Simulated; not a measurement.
# F6MgPd, r2SCAN: a self-consistent calculation at fixed positions

Program: an electronic-structure code (development build), plane waves with its own PAW datasets. The cell matches entry 1537398 of the Crystallography Open Database, at 1.033 times its volume per atom.

## Input

Lengths are in Å, energies in eV and positions fractional. Keys for the starting density, mixing and convergence are left out.

```yaml
crystal:
  lattice:
    - [2.51682169, 1.45308549, 4.54173109]
    - [-2.51682169, 1.45308549, 4.54173109]
    - [0.0, -2.90617098, 4.54173109]
  atoms:
    - { symbol: F, position: [0.244, 0.624, 0.907] }
    - { symbol: F, position: [0.907, 0.244, 0.624] }
    - { symbol: F, position: [0.624, 0.907, 0.244] }
    - { symbol: F, position: [0.756, 0.376, 0.093] }
    - { symbol: F, position: [0.093, 0.756, 0.376] }
    - { symbol: F, position: [0.376, 0.093, 0.756] }
    - { symbol: Mg, position: [0.5, 0.5, 0.5] }
    - { symbol: Pd, position: [0.0, 0.0, 0.0] }
kpoints:
  mp_grid: { grid: [4, 4, 4], shift: [0.5, 0.5, 0.5] }
magnetization:
  spin_polarized: true
scf:
  occupations: { method: fermi_dirac, width: 0.0474 }
hamiltonian:
  pseudopotentials: { kind: paw }
  xc: r2scan
basis:
  ecutwfc: 500
```

## Result

- Free energy: -13771.7455 eV per cell, -1721.4682 eV per atom (its zero depends on the PAW datasets)
- Energy extrapolated to zero smearing: -13771.7455 eV per cell
- Valence electrons: 70
- k-points at the start of the run: 12
- Spin: collinear, with every site's spin moment under 0.01 μB

Electrons near each atom are the smooth valence density's integral over a sphere (radii in Å: F 0.96, Mg 1.40, Pd 1.40). The spheres may overlap, only waves up to 11 Å⁻¹ are summed, and the values aren't ionic charges.

| Atom | Electrons |
|---|---|
| F 1 | 6.76 |
| F 2 | 6.76 |
| F 3 | 6.76 |
| F 4 | 6.76 |
| F 5 | 6.76 |
| F 6 | 6.76 |
| Mg 7 | 9.18 |
| Pd 8 | 18.55 |

Long-wave Fourier components of the smooth valence density, as its integral over the cell times exp(-iG·r), in electrons:

| h k l | d, Å | Re | Im |
|---|---|---|---|
| 1 1 1 | 4.542 | 12.1 | 0.00 |
| 0 0 1 | 4.152 | 7.78 | 0.00 |
| 0 1 0 | 4.152 | 7.78 | 0.00 |
| 1 0 0 | 4.152 | 7.78 | 0.00 |
| 0 1 1 | 3.672 | 23.6 | 0.00 |
| 1 0 1 | 3.672 | 23.6 | 0.00 |
| 1 1 0 | 3.672 | 23.6 | 0.00 |
| 1 1 2 | 2.684 | 14.6 | 0.00 |
| 1 2 1 | 2.684 | 14.6 | 0.00 |
| 2 1 1 | 2.684 | 14.6 | 0.00 |
| 0 1 -1 | 2.517 | 2.02 | 0.00 |
| 1 0 -1 | 2.517 | 2.02 | 0.00 |
| 1 -1 0 | 2.517 | 2.02 | 0.00 |
| 1 2 2 | 2.311 | 1.89 | 0.00 |

This state isn't known to be the ground state.
